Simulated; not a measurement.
# Ru2N2, PBEsol: a self-consistent calculation at fixed positions

Program: an electronic-structure code (development build), plane waves with its own PAW datasets. The cell is a known structure type with other elements put in, at an estimated volume. It was generated, and needn't be a real material.

## Input

Lengths are in Å, energies in eV and positions fractional. Keys for the starting density, mixing and convergence are left out.

```yaml
crystal:
  lattice:
    - [4.19095142, 2.09547571, 2.09547571]
    - [2.09547571, 4.19095142, 2.09547571]
    - [2.09547571, 2.09547571, 4.19095142]
  atoms:
    - { symbol: Ru, position: [0.0, 0.0, 0.0], spin: 2.0 }
    - { symbol: Ru, position: [0.5, 0.5, 0.5], spin: -2.0 }
    - { symbol: "N", position: [0.25, 0.25, 0.25] }
    - { symbol: "N", position: [0.75, 0.75, 0.75] }
kpoints:
  mp_grid: { grid: [7, 7, 7], shift: [0.5, 0.5, 0.5] }
magnetization:
  spin_polarized: true
scf:
  occupations: { method: gaussian, width: 0.0142 }
hamiltonian:
  pseudopotentials: { kind: paw }
  xc: pbesol
basis:
  ecutwfc: 420
```

## Result

- Free energy: -12386.6884 eV per cell, -3096.6721 eV per atom (its zero depends on the PAW datasets)
- Energy extrapolated to zero smearing: -12386.6877 eV per cell
- Valence electrons: 42
- k-points at the start of the run: 44
- Spin: collinear
- Total spin moment of the cell: about -1.0 μB

Electrons near each atom are the smooth valence density's integral over a sphere (radii in Å: Ru 1.40, N 1.02). The spheres may overlap, only waves up to 11 Å⁻¹ are summed, and the values aren't ionic charges. The spin moments are the program's own, from other spheres that don't overlap.

| Atom | Electrons | Spin moment, μB |
|---|---|---|
| Ru 1 | 15.76 | -0.34 |
| Ru 2 | 15.76 | -0.34 |
| N 3 | 5.07 | -0.08 |
| N 4 | 5.07 | -0.08 |

Long-wave Fourier components of the smooth valence density, as its integral over the cell times exp(-iG·r), in electrons:

| h k l | d, Å | Re | Im |
|---|---|---|---|
| 0 1 1 | 2.420 | 9.94 | 0.00 |
| 1 0 1 | 2.420 | 9.94 | 0.00 |
| 1 1 0 | 2.420 | 9.94 | 0.00 |
| 2 2 2 | 2.420 | 9.94 | 0.00 |
| 1 1 2 | 2.095 | 16.9 | 0.00 |
| 1 2 1 | 2.095 | 16.9 | 0.00 |
| 2 1 1 | 2.095 | 16.9 | 0.00 |
| 0 1 -1 | 1.482 | 8.04 | 0.00 |
| 1 0 -1 | 1.482 | 8.04 | 0.00 |
| 1 -1 0 | 1.482 | 8.04 | 0.00 |
| 3 2 3 | 1.482 | 8.03 | 0.00 |
| 2 3 3 | 1.482 | 8.03 | 0.00 |
| 3 3 2 | 1.482 | 8.03 | 0.00 |
| 0 0 2 | 1.264 | 2.34 | 0.00 |

This state isn't known to be the ground state.
